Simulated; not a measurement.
# SbSe, PBE: a self-consistent calculation at fixed positions

Program: an electronic-structure code (development build), plane waves with its own PAW datasets. The system is an isolated atom, molecule or cluster in a periodic box.

## Input

Lengths are in Å, energies in eV and positions fractional. Keys for the starting density, mixing and convergence are left out.

```yaml
crystal:
  lattice:
    - [10.312052, 0.0, 0.0]
    - [0.0, 9.614741, 0.0]
    - [0.0, 0.0, 7.764884]
  atoms:
    - { symbol: Sb, position: [0.182517, 0.534603, 0.031709] }
    - { symbol: Se, position: [0.469694, 0.618573, 0.814011] }
kpoints:
  mp_grid: { grid: [1, 1, 1], shift: [0.0, 0.0, 0.0] }
magnetization:
  spin_polarized: false
scf:
  occupations: { method: fermi_dirac }
  lower_state_search: "off"
hamiltonian:
  pseudopotentials: { kind: paw }
  xc: pbe
basis:
  ecutwfc: 420
```

## Result

- Free energy: -11948.6882 eV per cell, -5974.3441 eV per atom (its zero depends on the PAW datasets)
- Energy extrapolated to zero smearing: -11948.5494 eV per cell
- Valence electrons: 31
- k-points at the start of the run: 1
- Spin: not polarised

Electrons near each atom are the smooth valence density's integral over a sphere (radii in Å: Sb 1.40, Se 1.40). The spheres may overlap, only waves up to 11 Å⁻¹ are summed, and the values aren't ionic charges.

| Atom | Electrons |
|---|---|
| Sb 1 | 12.71 |
| Se 2 | 14.51 |

Long-wave Fourier components of the smooth valence density, as its integral over the cell times exp(-iG·r), in electrons:

| h k l | d, Å | Re | Im |
|---|---|---|---|
| 1 0 0 | 10.312 | -9.55 | -15.8 |
| 0 1 0 | 9.615 | -24.9 | 13.4 |
| 0 0 1 | 7.765 | 19.1 | 11.2 |
| 1 1 0 | 7.032 | 9.99 | 5.13 |
| 1 -1 0 | 7.032 | 0.92 | 22.5 |
| 1 0 1 | 6.203 | -0.18 | -26.5 |
| 1 0 -1 | 6.203 | -0.78 | 1.58 |
| 0 1 1 | 6.041 | -24.7 | -0.79 |
| 0 1 -1 | 6.041 | -7.86 | 13.8 |
| 1 1 1 | 5.212 | 11.2 | 20.0 |
| 1 1 -1 | 5.212 | -6.72 | -2.63 |
| 1 -1 1 | 5.212 | -12.2 | 22.8 |
| 1 -1 -1 | 5.212 | 4.53 | 4.94 |
| 2 0 0 | 5.156 | 4.82 | -3.75 |

This state isn't known to be the ground state.
